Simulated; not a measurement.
# O8Ta2In2, PBE: a self-consistent calculation at fixed positions

Program: an electronic-structure code (development build), plane waves with its own PAW datasets. The cell matches entry 4329321 of the Crystallography Open Database, at 1.025 times its volume per atom.

## Input

Lengths are in Å, energies in eV and positions fractional. Keys for the starting density, mixing and convergence are left out.

```yaml
crystal:
  lattice:
    - [4.870616, 0.0, 0.0]
    - [0.0, 5.823392, 0.0]
    - [-0.129332, 0.0, 5.198634]
  atoms:
    - { symbol: O, position: [0.23977, 0.11908, 0.59863] }
    - { symbol: O, position: [0.76023, 0.11908, 0.90137] }
    - { symbol: O, position: [0.76023, 0.88092, 0.40137] }
    - { symbol: O, position: [0.23977, 0.88092, 0.09863] }
    - { symbol: O, position: [0.28482, 0.39701, 0.06319] }
    - { symbol: O, position: [0.71518, 0.39701, 0.43681] }
    - { symbol: O, position: [0.71518, 0.60299, 0.93681] }
    - { symbol: O, position: [0.28482, 0.60299, 0.56319] }
    - { symbol: Ta, position: [0.5, 0.67397, 0.25] }
    - { symbol: Ta, position: [0.5, 0.32603, 0.75] }
    - { symbol: In, position: [0.0, 0.17845, 0.25] }
    - { symbol: In, position: [0.0, 0.82155, 0.75] }
kpoints:
  mp_grid: { grid: [4, 3, 4], shift: [0.0, 0.5, 0.5] }
magnetization:
  spin_polarized: false
scf:
  occupations: { method: fermi_dirac }
  lower_state_search: "off"
hamiltonian:
  pseudopotentials: { kind: paw }
  xc: pbe
basis:
  ecutwfc: 420
```

## Result

- Free energy: -35607.9640 eV per cell, -2967.3303 eV per atom (its zero depends on the PAW datasets)
- Energy extrapolated to zero smearing: -35607.9640 eV per cell
- Valence electrons: 100
- k-points at the start of the run: 16
- Spin: not polarised

Electrons near each atom are the smooth valence density's integral over a sphere (radii in Å: O 0.95, Ta 1.40, In 1.40). The spheres may overlap, only waves up to 11 Å⁻¹ are summed, and the values aren't ionic charges.

| Atom | Electrons |
|---|---|
| O 1 | 5.76 |
| O 2 | 5.76 |
| O 3 | 5.76 |
| O 4 | 5.76 |
| O 5 | 5.77 |
| O 6 | 5.77 |
| O 7 | 5.77 |
| O 8 | 5.77 |
| Ta 9 | 11.81 |
| Ta 10 | 11.81 |
| In 11 | 11.56 |
| In 12 | 11.56 |

Long-wave Fourier components of the smooth valence density, as its integral over the cell times exp(-iG·r), in electrons:

| h k l | d, Å | Re | Im |
|---|---|---|---|
| 0 1 0 | 5.823 | -1.56 | 0.00 |
| 1 0 0 | 4.869 | -2.10 | 0.00 |
| 0 1 1 | 3.878 | 1.62 | 0.00 |
| 0 1 -1 | 3.878 | -1.62 | 0.00 |
| 1 1 0 | 3.735 | 19.2 | 0.00 |
| 1 -1 0 | 3.735 | 19.2 | 0.00 |
| 1 1 -1 | 3.061 | 24.1 | 0.00 |
| 1 -1 -1 | 3.061 | -24.1 | 0.00 |
| 1 1 1 | 3.006 | -23.3 | 0.00 |
| 1 -1 1 | 3.006 | 23.3 | 0.00 |
| 0 2 0 | 2.912 | -10.2 | 0.00 |
| 0 0 2 | 2.599 | -7.27 | 0.00 |
| 0 2 1 | 2.540 | -3.55 | 0.00 |
| 0 2 -1 | 2.540 | 3.55 | 0.00 |

This state isn't known to be the ground state.
